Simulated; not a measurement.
# GeTiF6, r2SCAN +U with spin-orbit coupling: a self-consistent calculation at fixed positions

Program: an electronic-structure code (development build), plane waves with its own PAW datasets. The cell is a known structure type with other elements put in, then strained and with its atoms displaced. It was generated, and needn't be a real material.

## Input

Lengths are in Å, energies in eV and positions fractional. Keys for the starting density, mixing and convergence are left out.

```yaml
crystal:
  lattice:
    - [4.609496, -0.048036, -0.001135]
    - [-0.690681, 4.296469, 0.045331]
    - [-0.636513, -0.644269, 4.30532]
  atoms:
    - { symbol: Ge, position: [0.004254, 0.993602, 0.997734] }
    - { symbol: Ti, position: [0.493334, 0.510007, 0.503128], spin: 1, spin_axis: [-0.14468, -0.14644, 0.97858] }
    - { symbol: F, position: [0.739097, 0.731285, 0.074635] }
    - { symbol: F, position: [0.085902, 0.744557, 0.739104] }
    - { symbol: F, position: [0.729644, 0.076633, 0.746799] }
    - { symbol: F, position: [0.265805, 0.259175, 0.915843] }
    - { symbol: F, position: [0.254093, 0.911841, 0.249889] }
    - { symbol: F, position: [0.92036, 0.267699, 0.245949] }
kpoints:
  mp_grid: { grid: [4, 4, 4], shift: [0.0, 0.5, 0.5] }
magnetization:
  noncollinear: true
  spin_orbit: true
scf:
  occupations: { method: fermi_dirac, width: 0.0114 }
hamiltonian:
  pseudopotentials: { kind: paw_fr }
  xc: r2scan
  hubbard:
    projectors: all-electron-ortho-atomic
    sites: [{ species: Ti, l: d, u_eff: 4.72 }]
basis:
  ecutwfc: 500
```

## Result

- Free energy: -11662.0502 eV per cell, -1457.7563 eV per atom (its zero depends on the PAW datasets)
- Energy extrapolated to zero smearing: -11662.0502 eV per cell
- Valence electrons: 68
- k-points at the start of the run: 64
- Spin: spinor wavefunctions
- Total spin moment of the cell: about (-0.3, -0.3, 2.0) μB

Electrons near each atom are the smooth valence density's integral over a sphere (radii in Å: Ge 1.40, Ti 1.40, F 0.96). The spheres may overlap, only waves up to 11 Å⁻¹ are summed, and the values aren't ionic charges. The spin moments are the program's own, under a smooth weight round each atom that overlaps its neighbours', so an atom can show some of a neighbour's spin and they needn't add up to the total.

| Atom | Electrons | Spin moment (x, y, z), μB |
|---|---|---|
| Ge 1 | 19.38 | 0.00, 0.00, 0.00 |
| Ti 2 | 10.17 | -0.23, -0.23, 1.57 |
| F 3 | 6.94 | 0.00, 0.00, 0.03 |
| F 4 | 6.95 | 0.00, 0.00, 0.02 |
| F 5 | 6.91 | 0.00, 0.00, 0.02 |
| F 6 | 6.94 | 0.00, 0.00, 0.02 |
| F 7 | 6.97 | 0.00, 0.00, 0.02 |
| F 8 | 6.91 | 0.00, 0.00, 0.02 |

Eigenvalues of the Hubbard occupation matrices (spin and orbital together):

- Ti 2 3d: 0.02 0.02 0.03 0.03 0.03 0.03 0.03 0.04 1.00 1.00

Long-wave Fourier components of the smooth valence density, as its integral over the cell times exp(-iG·r), in electrons:

| h k l | d, Å | Re | Im |
|---|---|---|---|
| 1 0 0 | 4.481 | 11.2 | -0.91 |
| 0 0 1 | 4.312 | 12.9 | 0.66 |
| 0 1 0 | 4.248 | 11.1 | 1.37 |
| 1 -1 0 | 3.421 | 16.4 | -0.57 |
| 1 0 -1 | 3.401 | 17.0 | 1.25 |
| 0 1 -1 | 3.261 | 16.8 | -1.21 |
| 1 0 1 | 2.878 | 15.0 | -0.43 |
| 0 1 1 | 2.835 | 14.9 | 0.33 |
| 1 1 0 | 2.828 | 14.7 | -0.05 |
| 1 -1 -1 | 2.699 | 11.4 | -2.00 |
| 1 -1 1 | 2.661 | 11.4 | -0.83 |
| 1 1 -1 | 2.613 | 12.3 | -0.12 |
| 2 0 0 | 2.240 | 0.40 | -0.79 |
| 1 1 1 | 2.176 | -21.9 | -0.63 |

This state isn't known to be the ground state.
